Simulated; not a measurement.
# Lu2I2O2, revPBE: a self-consistent calculation at fixed positions

Program: an electronic-structure code (development build), plane waves with its own PAW datasets. The cell is disordered. It was generated, and needn't be a real material.

## Input

Lengths are in Å, energies in eV and positions fractional. Keys for the starting density, mixing and convergence are left out.

```yaml
crystal:
  lattice:
    - [5.124806, -0.576468, -1.032139]
    - [-0.309156, 5.953041, 0.18553]
    - [0.1009, -0.629197, 4.959613]
  atoms:
    - { symbol: Lu, position: [0.723197, 0.549648, 0.40977] }
    - { symbol: Lu, position: [0.21607, 0.743574, 0.993908] }
    - { symbol: I, position: [0.439931, 0.24602, 0.824082] }
    - { symbol: I, position: [0.1396, 0.234943, 0.270904] }
    - { symbol: O, position: [0.93809, 0.025813, 0.608959] }
    - { symbol: O, position: [0.436583, 0.882834, 0.542364] }
kpoints:
  mp_grid: { grid: [4, 3, 4], shift: [0.0, 0.0, 0.0] }
magnetization:
  spin_polarized: false
scf:
  occupations: { method: tetrahedron }
  lower_state_search: "off"
hamiltonian:
  pseudopotentials: { kind: paw }
  xc: revpbe
basis:
  ecutwfc: 420
```

## Result

- Free energy: -45654.0621 eV per cell, -7609.0103 eV per atom (its zero depends on the PAW datasets)
- Valence electrons: 96
- k-points at the start of the run: 26
- Spin: not polarised

Electrons near each atom are the smooth valence density's integral over a sphere (radii in Å: Lu 1.40, I 1.40, O 0.95). The spheres may overlap, only waves up to 11 Å⁻¹ are summed, and the values aren't ionic charges.

| Atom | Electrons |
|---|---|
| Lu 1 | 22.62 |
| Lu 2 | 22.57 |
| I 3 | 15.09 |
| I 4 | 15.12 |
| O 5 | 5.36 |
| O 6 | 5.41 |

Long-wave Fourier components of the smooth valence density, as its integral over the cell times exp(-iG·r), in electrons:

| h k l | d, Å | Re | Im |
|---|---|---|---|
| 0 1 0 | 5.834 | -10.3 | 2.67 |
| 1 0 0 | 5.101 | -3.07 | -15.5 |
| 0 0 1 | 4.896 | -1.94 | -6.84 |
| 1 -1 0 | 4.249 | 4.02 | -21.4 |
| 0 1 -1 | 4.007 | 6.26 | -5.69 |
| 1 0 -1 | 3.901 | -3.27 | -21.3 |
| 0 1 1 | 3.537 | 7.67 | 20.1 |
| 1 1 0 | 3.531 | 5.64 | -14.6 |
| 1 -1 -1 | 3.306 | -27.8 | 10.8 |
| 1 0 1 | 3.251 | 6.45 | -44.8 |
| 1 1 -1 | 3.183 | 42.0 | 19.6 |
| 1 -1 1 | 3.120 | -17.8 | -7.41 |
| 0 2 0 | 2.917 | -17.9 | -10.3 |
| 1 -2 0 | 2.762 | -8.35 | 45.3 |

This state isn't known to be the ground state.
